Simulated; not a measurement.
# O4S4La4Cu4, PBE +U: a self-consistent calculation at fixed positions

Program: an electronic-structure code (development build), plane waves with its own PAW datasets. The cell is strained, with displaced atoms. It was generated, and needn't be a real material. It carries a charge of -2 e.

## Input

Lengths are in Å, energies in eV and positions fractional. Keys for the starting density, mixing and convergence are left out.

```yaml
crystal:
  lattice:
    - [7.71847, 0.193452, -0.069211]
    - [0.096726, 4.203493, 0.013646]
    - [3.785478, 0.12581, 8.476064]
  atoms:
    - { symbol: O, position: [0.117791, 0.741869, 0.998773] }
    - { symbol: O, position: [0.632964, 0.763314, 0.998645] }
    - { symbol: O, position: [0.387486, 0.263308, 0.991569] }
    - { symbol: O, position: [0.865282, 0.257706, 0.012082] }
    - { symbol: S, position: [0.288889, 0.232359, 0.658778] }
    - { symbol: S, position: [0.795069, 0.229748, 0.667391] }
    - { symbol: S, position: [0.201383, 0.742457, 0.336344] }
    - { symbol: S, position: [0.687747, 0.74694, 0.352743] }
    - { symbol: La, position: [0.059196, 0.240404, 0.142919] }
    - { symbol: La, position: [0.550391, 0.25818, 0.149585] }
    - { symbol: La, position: [0.451716, 0.757013, 0.850439] }
    - { symbol: La, position: [0.961691, 0.721187, 0.838427] }
    - { symbol: Cu, position: [0.368603, 0.753035, 0.506476] }
    - { symbol: Cu, position: [0.874673, 0.764699, 0.493837] }
    - { symbol: Cu, position: [0.118702, 0.242059, 0.506907] }
    - { symbol: Cu, position: [0.631503, 0.243988, 0.496217] }
kpoints:
  mp_grid: { grid: [3, 4, 2], shift: [0.5, 0.5, 0.5] }
magnetization:
  spin_polarized: true
scf:
  occupations: { method: gaussian, width: 0.2482 }
hamiltonian:
  pseudopotentials: { kind: paw }
  xc: pbe
  hubbard:
    projectors: all-electron-ortho-atomic
    sites: [{ species: Cu, l: d, u_eff: 1.55 }]
total_charge: -2
basis:
  ecutwfc: 420
```

## Result

- Free energy: -57374.1099 eV per cell, -3585.8819 eV per atom (its zero depends on the PAW datasets)
- Energy extrapolated to zero smearing: -57373.9538 eV per cell
- Valence electrons: 170
- k-points at the start of the run: 12
- Spin: collinear, with every site's spin moment under 0.01 μB

Electrons near each atom are the smooth valence density's integral over a sphere (radii in Å: O 0.95, S 1.32, La 1.40, Cu 1.40). The spheres may overlap, only waves up to 11 Å⁻¹ are summed, and the values aren't ionic charges.

| Atom | Electrons |
|---|---|
| O 1 | 5.73 |
| O 2 | 5.72 |
| O 3 | 5.74 |
| O 4 | 5.73 |
| S 5 | 5.51 |
| S 6 | 5.47 |
| S 7 | 5.47 |
| S 8 | 5.51 |
| La 9 | 8.40 |
| La 10 | 8.42 |
| La 11 | 8.38 |
| La 12 | 8.36 |
| Cu 13 | 18.73 |
| Cu 14 | 18.69 |
| Cu 15 | 18.71 |
| Cu 16 | 18.67 |

Long-wave Fourier components of the smooth valence density, as the integral over the cell of the density times exp(-iG·r), in electrons:

| h k l | d, Å | Re | Im |
|---|---|---|---|
| 0 0 1 | 8.509 | -39.4 | 1.30 |
| 1 0 0 | 7.071 | 1.12 | 0.33 |
| 1 0 1 | 6.977 | 0.32 | 0.17 |
| 1 0 -1 | 4.609 | -3.38 | -0.71 |
| 1 0 2 | 4.531 | -2.42 | 0.17 |
| 0 0 2 | 4.255 | 71.9 | -1.00 |
| 0 1 0 | 4.200 | 2.63 | -0.06 |
| 2 0 1 | 3.856 | 1.52 | -0.05 |
| 0 1 1 | 3.777 | -10.3 | -0.59 |
| 0 1 -1 | 3.755 | 1.61 | -1.04 |
| 1 1 0 | 3.678 | 1.76 | 0.97 |
| 1 1 1 | 3.675 | -1.08 | -0.78 |
| 1 -1 0 | 3.547 | -1.58 | 0.91 |
| 2 0 0 | 3.536 | 4.49 | -2.16 |

This state isn't known to be the ground state.
